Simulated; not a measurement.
# Zn2Ca4N4, a composed functional: a self-consistent calculation at fixed positions

Program: an electronic-structure code (development build), plane waves with its own PAW datasets. The cell is strained, with displaced atoms. It was generated, and needn't be a real material.

## Input

Lengths are in Å, energies in eV and positions fractional. Keys for the starting density, mixing and convergence are left out.

```yaml
crystal:
  lattice:
    - [-1.890716, 1.9319, 6.453635]
    - [3.718178, -0.059863, -0.00096]
    - [-0.119725, 7.110496, 0.140805]
  atoms:
    - { symbol: Zn, position: [0.993305, 0.956283, 0.0506] }
    - { symbol: Zn, position: [0.992882, 0.986338, 0.488085] }
    - { symbol: Ca, position: [0.733667, 0.371104, 0.306498] }
    - { symbol: Ca, position: [0.664678, 0.36318, 0.868945] }
    - { symbol: Ca, position: [0.337136, 0.574036, 0.196208] }
    - { symbol: Ca, position: [0.353928, 0.681775, 0.687153] }
    - { symbol: "N", position: [0.226995, 0.142261, 0.984348] }
    - { symbol: "N", position: [0.288375, 0.041594, 0.400479] }
    - { symbol: "N", position: [0.688862, 0.830747, 0.58926] }
    - { symbol: "N", position: [0.760018, 0.912431, 0.068486] }
kpoints:
  mp_grid: { grid: [3, 5, 3], shift: [0.5, 0.5, 0.5] }
magnetization:
  spin_polarized: false
scf:
  occupations: { method: cold, width: 0.2307 }
  lower_state_search: "off"
hamiltonian:
  pseudopotentials: { kind: paw }
  xc: { exchange: slater, correlation: lyp }
basis:
  ecutwfc: 420
```

## Result

- Free energy: -14911.0715 eV per cell, -1491.1072 eV per atom (its zero depends on the PAW datasets)
- Energy extrapolated to zero smearing: -14911.0715 eV per cell
- Valence electrons: 84
- k-points at the start of the run: 23
- Spin: not polarised

Electrons near each atom are the smooth valence density's integral over a sphere (radii in Å: Zn 1.40, Ca 1.40, N 1.02). The spheres may overlap, only waves up to 11 Å⁻¹ are summed, and the values aren't ionic charges.

| Atom | Electrons |
|---|---|
| Zn 1 | 13.80 |
| Zn 2 | 11.63 |
| Ca 3 | 8.58 |
| Ca 4 | 8.50 |
| Ca 5 | 8.74 |
| Ca 6 | 8.59 |
| N 7 | 5.04 |
| N 8 | 4.65 |
| N 9 | 4.67 |
| N 10 | 5.04 |

Long-wave Fourier components of the smooth valence density, as the integral over the cell of the density times exp(-iG·r), in electrons:

| h k l | d, Å | Re | Im |
|---|---|---|---|
| 0 0 1 | 6.778 | 3.06 | -8.02 |
| 1 0 0 | 6.414 | 4.96 | 2.46 |
| 1 0 1 | 5.573 | 0.29 | -5.53 |
| 1 0 -1 | 4.084 | 1.44 | 7.89 |
| 0 1 0 | 3.570 | 12.6 | 3.96 |
| 1 -1 0 | 3.569 | 17.6 | -0.95 |
| 1 0 2 | 3.458 | 16.2 | -0.05 |
| 0 0 2 | 3.389 | 10.8 | -4.09 |
| 1 -1 1 | 3.318 | 1.58 | -5.98 |
| 2 0 1 | 3.311 | 2.79 | -0.56 |
| 0 1 1 | 3.231 | -5.54 | -6.08 |
| 2 0 0 | 3.207 | -9.19 | 4.61 |
| 0 1 -1 | 3.091 | 1.54 | -2.49 |
| 1 -1 -1 | 3.019 | 5.67 | 1.04 |

This state isn't known to be the ground state.
